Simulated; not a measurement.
# La4Pd4Ge4, LDA: a self-consistent calculation at fixed positions

Program: an electronic-structure code (development build), plane waves with its own PAW datasets. The cell is a slab in vacuum. It was generated, and needn't be a real material.

## Input

Lengths are in Å, energies in eV and positions fractional. Keys for the starting density, mixing and convergence are left out.

```yaml
crystal:
  lattice:
    - [6.156388, 0.0, 0.0]
    - [0.218836, 6.212977, 0.0]
    - [0.0, 0.0, 15.082806]
  atoms:
    - { symbol: La, position: [0.187829, 0.125222, 0.161713] }
    - { symbol: La, position: [0.936142, 0.656718, 0.300262] }
    - { symbol: La, position: [0.661831, 0.894787, 0.070458] }
    - { symbol: La, position: [0.46278, 0.359058, 0.409616] }
    - { symbol: Pd, position: [0.699683, 0.110971, 0.252604] }
    - { symbol: Pd, position: [0.422023, 0.590861, 0.210717] }
    - { symbol: Pd, position: [0.706585, 0.917177, 0.441397] }
    - { symbol: Pd, position: [0.4056, 0.378904, 0.02475] }
    - { symbol: Ge, position: [0.018865, 0.135155, 0.375332] }
    - { symbol: Ge, position: [0.126534, 0.646789, 0.085487] }
    - { symbol: Ge, position: [0.403855, 0.844691, 0.325305] }
    - { symbol: Ge, position: [0.711283, 0.394144, 0.148329] }
kpoints:
  mp_grid: { grid: [3, 3, 1], shift: [0.5, 0.5, 0.0] }
magnetization:
  spin_polarized: false
scf:
  occupations: { method: fermi_dirac }
  lower_state_search: "off"
hamiltonian:
  pseudopotentials: { kind: paw }
  xc: lda
basis:
  ecutwfc: 420
```

## Result

- Free energy: -68548.4772 eV per cell, -5712.3731 eV per atom (its zero depends on the PAW datasets)
- Energy extrapolated to zero smearing: -68548.3230 eV per cell
- Valence electrons: 172
- k-points at the start of the run: 5
- Spin: not polarised

Electrons near each atom are the smooth valence density's integral over a sphere (radii in Å: La 1.40, Pd 1.40, Ge 1.40). The spheres may overlap, only waves up to 11 Å⁻¹ are summed, and the values aren't ionic charges.

| Atom | Electrons |
|---|---|
| La 1 | 8.20 |
| La 2 | 8.20 |
| La 3 | 8.15 |
| La 4 | 8.14 |
| Pd 5 | 17.37 |
| Pd 6 | 17.49 |
| Pd 7 | 17.22 |
| Pd 8 | 17.21 |
| Ge 9 | 12.83 |
| Ge 10 | 12.86 |
| Ge 11 | 13.05 |
| Ge 12 | 13.19 |

Long-wave Fourier components of the smooth valence density, as the integral over the cell of the density times exp(-iG·r), in electrons:

| h k l | d, Å | Re | Im |
|---|---|---|---|
| 0 0 1 | 15.083 | 11.9 | -113 |
| 0 0 2 | 7.541 | -10.3 | -3.18 |
| 0 1 0 | 6.213 | 1.62 | -1.78 |
| 1 0 0 | 6.153 | -30.3 | 9.38 |
| 0 1 1 | 5.745 | -34.0 | -9.01 |
| 0 1 -1 | 5.745 | -36.1 | -2.35 |
| 1 0 1 | 5.697 | -0.36 | -1.73 |
| 1 0 -1 | 5.697 | -17.2 | -35.5 |
| 0 0 3 | 5.028 | 7.12 | -27.6 |
| 0 1 2 | 4.795 | -4.36 | 28.8 |
| 0 1 -2 | 4.795 | -1.77 | -34.9 |
| 1 0 2 | 4.767 | -6.17 | -0.47 |
| 1 0 -2 | 4.767 | 7.55 | -9.71 |
| 1 1 0 | 4.451 | 18.9 | 25.8 |

This state isn't known to be the ground state.
